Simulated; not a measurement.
# NaAuZrHfF11, r2SCAN: a self-consistent calculation at fixed positions

Program: an electronic-structure code (development build), plane waves with its own PAW datasets. The cell is a crystal's, with a point defect. It was generated, and needn't be a real material.

## Input

Lengths are in Å, energies in eV and positions fractional. Keys for the starting density, mixing and convergence are left out.

```yaml
crystal:
  lattice:
    - [4.666878, 3.391454, 0.000438]
    - [4.674605, -3.401857, 0.001342]
    - [3.528796, -0.002997, -7.09301]
  atoms:
    - { symbol: Na, position: [0.009928, 0.993952, 0.007227] }
    - { symbol: Au, position: [0.016149, 0.989812, 0.504239] }
    - { symbol: Zr, position: [0.488295, 0.521524, 0.767865] }
    - { symbol: Hf, position: [0.488755, 0.512024, 0.236609] }
    - { symbol: F, position: [0.531448, 0.487921, 0.487024] }
    - { symbol: F, position: [0.328841, 0.66598, 0.010191] }
    - { symbol: F, position: [0.674488, 0.35816, 0.97727] }
    - { symbol: F, position: [0.2498, 0.24409, 0.346107] }
    - { symbol: F, position: [0.760446, 0.744078, 0.653026] }
    - { symbol: F, position: [0.266569, 0.2587, 0.88504] }
    - { symbol: F, position: [0.727573, 0.731094, 0.092356] }
    - { symbol: F, position: [0.223029, 0.796551, 0.69471] }
    - { symbol: F, position: [0.182065, 0.779773, 0.317567] }
    - { symbol: F, position: [0.778713, 0.164339, 0.32276] }
    - { symbol: F, position: [0.799269, 0.207359, 0.714521] }
kpoints:
  mp_grid: { grid: [4, 4, 3], shift: [0.5, 0.0, 0.0] }
magnetization:
  spin_polarized: false
scf:
  occupations: { method: fermi_dirac }
  lower_state_search: "off"
hamiltonian:
  pseudopotentials: { kind: paw }
  xc: r2scan
total_charge: 1
basis:
  ecutwfc: 500
```

## Result

- Free energy: -43507.2008 eV per cell, -2900.4801 eV per atom (its zero depends on the PAW datasets)
- Energy extrapolated to zero smearing: -43507.0825 eV per cell
- Valence electrons: 142
- k-points at the start of the run: 24
- Spin: not polarised

Electrons near each atom are the smooth valence density's integral over a sphere (radii in Å: Na 1.40, Au 1.40, Zr 1.40, Hf 1.40, F 0.96). The spheres may overlap, only waves up to 11 Å⁻¹ are summed, and the values aren't ionic charges.

| Atom | Electrons |
|---|---|
| Na 1 | 8.32 |
| Au 2 | 17.68 |
| Zr 3 | 10.17 |
| Hf 4 | 24.08 |
| F 5 | 6.78 |
| F 6 | 6.80 |
| F 7 | 6.76 |
| F 8 | 6.73 |
| F 9 | 6.73 |
| F 10 | 6.72 |
| F 11 | 6.76 |
| F 12 | 6.81 |
| F 13 | 6.77 |
| F 14 | 6.69 |
| F 15 | 6.68 |

Long-wave Fourier components of the smooth valence density, as its integral over the cell times exp(-iG·r), in electrons:

| h k l | d, Å | Re | Im |
|---|---|---|---|
| 0 0 1 | 7.094 | -5.28 | -11.9 |
| 0 1 0 | 5.279 | -14.0 | 4.77 |
| 1 0 0 | 5.268 | -13.9 | -2.58 |
| 0 1 1 | 4.953 | -15.1 | 12.6 |
| 1 0 1 | 4.945 | -18.3 | 13.7 |
| 1 1 1 | 4.611 | -6.82 | -14.4 |
| 1 1 0 | 4.182 | 67.5 | -1.17 |
| 0 1 -1 | 3.759 | -13.0 | -11.4 |
| 1 0 -1 | 3.755 | -7.81 | -12.0 |
| 1 1 2 | 3.612 | -8.55 | -3.05 |
| 0 0 2 | 3.547 | -6.04 | 2.14 |
| 0 1 2 | 3.422 | 51.3 | 1.66 |
| 1 0 2 | 3.420 | 45.6 | 2.12 |
| 1 -1 0 | 3.397 | 48.2 | -0.51 |

This state isn't known to be the ground state.
